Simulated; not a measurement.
# Cd2O4Ni4, r2SCAN with spin-orbit coupling: a self-consistent calculation at fixed positions

Program: an electronic-structure code (development build), plane waves with its own PAW datasets. The cell is a known structure type with other elements put in, at an estimated volume. It was generated, and needn't be a real material.

## Input

Lengths are in Å, energies in eV and positions fractional. Keys for the starting density, mixing and convergence are left out.

```yaml
crystal:
  lattice:
    - [6.165833, 0.0, 0.0]
    - [0.0, 6.165833, 0.0]
    - [0.0, 0.0, 3.106648]
  atoms:
    - { symbol: Cd, position: [0.0, 0.0, 0.0] }
    - { symbol: Cd, position: [0.5, 0.5, 0.0] }
    - { symbol: O, position: [0.17621, 0.67621, 0.5] }
    - { symbol: O, position: [0.32379, 0.17621, 0.5] }
    - { symbol: O, position: [0.82379, 0.32379, 0.5] }
    - { symbol: O, position: [0.67621, 0.82379, 0.5] }
    - { symbol: Ni, position: [0.3815, 0.8815, 0.0] }
    - { symbol: Ni, position: [0.1185, 0.3815, 0.0] }
    - { symbol: Ni, position: [0.6185, 0.1185, 0.0] }
    - { symbol: Ni, position: [0.8815, 0.6185, 0.0] }
kpoints:
  mp_grid: { grid: [3, 3, 6], shift: [0.0, 0.0, 0.0] }
magnetization:
  noncollinear: true
  spin_orbit: true
scf:
  occupations: { method: fermi_dirac }
hamiltonian:
  pseudopotentials: { kind: paw_fr }
  xc: r2scan
basis:
  ecutwfc: 500
```

## Result

- Free energy: -42156.6867 eV per cell, -4215.6687 eV per atom (its zero depends on the PAW datasets)
- Energy extrapolated to zero smearing: -42156.4387 eV per cell
- Valence electrons: 136
- k-points at the start of the run: 12
- Spin: spinor wavefunctions, with every site's spin moment under 0.01 μB

Electrons near each atom are the smooth valence density's integral over a sphere (radii in Å: Cd 1.40, O 0.95, Ni 1.38). The spheres may overlap, only waves up to 11 Å⁻¹ are summed, and the values aren't ionic charges.

| Atom | Electrons |
|---|---|
| Cd 1 | 18.80 |
| Cd 2 | 18.80 |
| O 3 | 5.44 |
| O 4 | 5.44 |
| O 5 | 5.44 |
| O 6 | 5.44 |
| Ni 7 | 17.60 |
| Ni 8 | 17.60 |
| Ni 9 | 17.60 |
| Ni 10 | 17.60 |

Long-wave Fourier components of the smooth valence density, as its integral over the cell times exp(-iG·r), in electrons:

| h k l | d, Å | Re | Im |
|---|---|---|---|
| 1 1 0 | 4.360 | -5.36 | 0.00 |
| 1 -1 0 | 4.360 | -5.36 | 0.00 |
| 0 0 1 | 3.107 | 64.7 | 0.00 |
| 0 2 0 | 3.083 | 21.0 | 0.00 |
| 2 0 0 | 3.083 | 21.0 | 0.00 |
| 1 2 0 | 2.757 | 23.2 | 0.00 |
| 1 -2 0 | 2.757 | -23.2 | 0.00 |
| 2 1 0 | 2.757 | -23.2 | 0.00 |
| 2 -1 0 | 2.757 | 23.2 | 0.00 |
| 1 1 1 | 2.530 | -0.16 | 0.00 |
| 1 1 -1 | 2.530 | -0.16 | 0.00 |
| 1 -1 1 | 2.530 | -0.16 | 0.00 |
| 1 -1 -1 | 2.530 | -0.16 | 0.00 |
| 0 2 1 | 2.188 | 32.4 | 0.00 |

A later search on this cell and these settings reached a state 104 meV per atom lower, so the state above isn't the ground state.
